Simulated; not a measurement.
# HGeSrGa, revPBE: a self-consistent calculation at fixed positions

Program: an electronic-structure code (development build), plane waves with its own PAW datasets. The cell matches entry 4124021 of the Crystallography Open Database, at 1.037 times its volume per atom.

## Input

Lengths are in Å, energies in eV and positions fractional. Keys for the starting density, mixing and convergence are left out.

```yaml
crystal:
  lattice:
    - [2.150947, 3.725549, 0.0]
    - [-2.150947, 3.725549, 0.0]
    - [0.0, 0.0, 5.081766]
  atoms:
    - { symbol: H, position: [0.6667, 0.6666, 0.9067] }
    - { symbol: Ge, position: [0.3333, 0.3334, 0.4352] }
    - { symbol: Sr, position: [0.0, 0.0, 0.0] }
    - { symbol: Ga, position: [0.6667, 0.6666, 0.5567] }
kpoints:
  mp_grid: { grid: [5, 5, 4], shift: [0.0, 0.0, 0.5] }
magnetization:
  spin_polarized: false
scf:
  occupations: { method: fermi_dirac }
  lower_state_search: "off"
hamiltonian:
  pseudopotentials: { kind: paw }
  xc: revpbe
basis:
  ecutwfc: 420
```

## Result

- Free energy: -11652.8572 eV per cell, -2913.2143 eV per atom (its zero depends on the PAW datasets)
- Energy extrapolated to zero smearing: -11652.8557 eV per cell
- Valence electrons: 38
- k-points at the start of the run: 30
- Spin: not polarised

Electrons near each atom are the smooth valence density's integral over a sphere (radii in Å: H 0.66, Ge 1.40, Sr 1.40, Ga 1.40). The spheres may overlap, only waves up to 11 Å⁻¹ are summed, and the values aren't ionic charges.

| Atom | Electrons |
|---|---|
| H 1 | 0.67 |
| Ge 2 | 13.02 |
| Sr 3 | 8.04 |
| Ga 4 | 12.15 |

Long-wave Fourier components of the smooth valence density, as its integral over the cell times exp(-iG·r), in electrons:

| h k l | d, Å | Re | Im |
|---|---|---|---|
| 0 0 1 | 5.082 | -13.7 | -0.41 |
| 0 1 0 | 3.725 | -5.19 | 0.00 |
| 1 1 0 | 3.725 | -5.18 | 0.00 |
| 1 0 0 | 3.725 | -5.18 | 0.00 |
| 0 1 1 | 3.005 | 6.57 | 1.01 |
| 0 1 -1 | 3.005 | 19.5 | 0.70 |
| 1 0 1 | 3.005 | 6.56 | 1.02 |
| 1 0 -1 | 3.005 | 19.5 | 0.70 |
| 1 1 1 | 3.005 | 19.5 | -0.70 |
| 1 1 -1 | 3.005 | 6.56 | -1.02 |
| 0 0 2 | 2.541 | 16.1 | 1.50 |
| 1 2 0 | 2.151 | 18.2 | 0.00 |
| 1 -1 0 | 2.151 | 18.2 | 0.00 |
| 2 1 0 | 2.151 | 18.2 | 0.00 |

This state isn't known to be the ground state.
